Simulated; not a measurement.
# Se4Cm2, PBE +U: a self-consistent calculation at fixed positions

Program: an electronic-structure code (development build), plane waves with its own PAW datasets. The cell is strained, with displaced atoms. It was generated, and needn't be a real material.

## Input

Lengths are in Å, energies in eV and positions fractional. Keys for the starting density, mixing and convergence are left out.

```yaml
crystal:
  lattice:
    - [4.280493, 0.111958, -0.029331]
    - [0.111958, 4.311664, -0.032993]
    - [-0.05993, -0.067411, 8.398891]
  atoms:
    - { symbol: Se, position: [0.002505, 0.021116, 0.986834] }
    - { symbol: Se, position: [0.488712, 0.508628, 0.987112] }
    - { symbol: Se, position: [0.530601, 0.995176, 0.627913] }
    - { symbol: Se, position: [0.985243, 0.523626, 0.377799] }
    - { symbol: Cm, position: [0.561511, 0.036604, 0.253166] }
    - { symbol: Cm, position: [0.943637, 0.458835, 0.746832] }
kpoints:
  mp_grid: { grid: [4, 4, 2], shift: [0.0, 0.0, 0.5] }
magnetization:
  spin_polarized: true
scf:
  occupations: { method: gaussian, width: 0.1749 }
hamiltonian:
  pseudopotentials: { kind: paw }
  xc: pbe
  hubbard:
    projectors: all-electron-ortho-atomic
    sites: [{ species: Cm, l: f, u_eff: 6.27 }]
total_charge: 1
basis:
  ecutwfc: 420
```

## Result

- Free energy: -54282.8479 eV per cell, -9047.1413 eV per atom (its zero depends on the PAW datasets)
- Energy extrapolated to zero smearing: -54282.8238 eV per cell
- Valence electrons: 99
- k-points at the start of the run: 16
- Spin: collinear
- Total spin moment of the cell: about 13.7 μB

Electrons near each atom are the smooth valence density's integral over a sphere (radii in Å: Se 1.40, Cm 1.40). The spheres may overlap, only waves up to 11 Å⁻¹ are summed, and the values aren't ionic charges. The spin moments are the program's own, from other spheres that don't overlap.

| Atom | Electrons | Spin moment, μB |
|---|---|---|
| Se 1 | 14.88 | -0.06 |
| Se 2 | 14.87 | -0.06 |
| Se 3 | 14.90 | -0.15 |
| Se 4 | 14.88 | -0.15 |
| Cm 5 | 15.13 | 6.86 |
| Cm 6 | 15.23 | 6.76 |

Long-wave Fourier components of the smooth valence density, as its integral over the cell times exp(-iG·r), in electrons:

| h k l | d, Å | Re | Im |
|---|---|---|---|
| 0 0 1 | 8.398 | 7.97 | 2.87 |
| 0 1 0 | 4.307 | 0.08 | -4.83 |
| 1 0 0 | 4.276 | 0.41 | 11.8 |
| 0 0 2 | 4.199 | 0.47 | 4.20 |
| 0 1 -1 | 3.856 | -1.32 | 2.69 |
| 1 0 -1 | 3.831 | 0.08 | -8.05 |
| 0 1 1 | 3.809 | 1.55 | -7.49 |
| 1 0 1 | 3.790 | -0.89 | 0.57 |
| 1 1 0 | 3.116 | -16.1 | 0.97 |
| 0 1 -2 | 3.030 | 0.23 | 24.9 |
| 1 0 -2 | 3.016 | -0.55 | -28.9 |
| 0 1 2 | 2.984 | -2.04 | -17.1 |
| 1 0 2 | 2.976 | 1.86 | 12.9 |
| 1 -1 0 | 2.959 | -18.1 | 2.99 |

This state isn't known to be the ground state. An open f shell has many self-consistent states, and a run often ends in a higher one.
